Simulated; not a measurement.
# SrB6, a composed functional: a self-consistent calculation at fixed positions

Program: an electronic-structure code (development build), plane waves with its own PAW datasets. The cell is a known structure type with other elements put in, at an estimated volume, with no exact symmetry. It was generated, and needn't be a real material.

## Input

Lengths are in Å, energies in eV and positions fractional. Keys for the starting density, mixing and convergence are left out.

```yaml
crystal:
  lattice:
    - [4.07885342, 0.1415876, -0.02126753]
    - [0.1415876, 4.22670141, -0.06368928]
    - [-0.02126753, -0.06368928, 4.27073455]
  atoms:
    - { symbol: Sr, position: [0.020056, 0.97412, 0.966032] }
    - { symbol: B, position: [0.490347, 0.483842, 0.265839] }
    - { symbol: B, position: [0.533022, 0.440801, 0.812909] }
    - { symbol: B, position: [0.180409, 0.459257, 0.502747] }
    - { symbol: B, position: [0.79725, 0.512364, 0.469886] }
    - { symbol: B, position: [0.502099, 0.205375, 0.452276] }
    - { symbol: B, position: [0.494172, 0.754212, 0.542534] }
kpoints:
  mp_grid: { grid: [5, 4, 4], shift: [0.5, 0.5, 0.5] }
magnetization:
  spin_polarized: false
scf:
  occupations: { method: gaussian, width: 0.0649 }
  lower_state_search: "off"
hamiltonian:
  pseudopotentials: { kind: paw }
  xc: { exchange: r2scan, correlation: pbesol }
basis:
  ecutwfc: 500
```

## Result

- Free energy: -4505.4311 eV per cell, -643.6330 eV per atom (its zero depends on the PAW datasets)
- Energy extrapolated to zero smearing: -4505.4311 eV per cell
- Valence electrons: 28
- k-points at the start of the run: 40
- Spin: not polarised

Electrons near each atom are the smooth valence density's integral over a sphere (radii in Å: Sr 1.40, B 1.15). The spheres may overlap, only waves up to 11 Å⁻¹ are summed, and the values aren't ionic charges.

| Atom | Electrons |
|---|---|
| Sr 1 | 8.06 |
| B 2 | 4.20 |
| B 3 | 3.14 |
| B 4 | 3.70 |
| B 5 | 3.95 |
| B 6 | 3.72 |
| B 7 | 3.61 |

Long-wave Fourier components of the smooth valence density, as its integral over the cell times exp(-iG·r), in electrons:

| h k l | d, Å | Re | Im |
|---|---|---|---|
| 0 0 1 | 4.269 | -1.33 | 0.78 |
| 0 1 0 | 4.218 | -1.19 | -0.21 |
| 1 0 0 | 4.072 | -0.48 | -0.44 |
| 0 1 -1 | 3.046 | 7.23 | -0.68 |
| 1 1 0 | 3.034 | 5.76 | 0.35 |
| 1 0 -1 | 2.959 | 5.66 | -1.62 |
| 0 1 1 | 2.957 | 5.79 | 2.09 |
| 1 0 1 | 2.934 | 5.72 | 0.68 |
| 1 -1 0 | 2.835 | 5.49 | -1.95 |
| 1 1 -1 | 2.506 | 4.85 | -0.34 |
| 1 1 1 | 2.442 | 5.35 | 1.09 |
| 1 -1 1 | 2.377 | 3.86 | -0.65 |
| 1 -1 -1 | 2.347 | 4.00 | -1.56 |
| 0 0 2 | 2.135 | 3.72 | 2.10 |

This state isn't known to be the ground state.
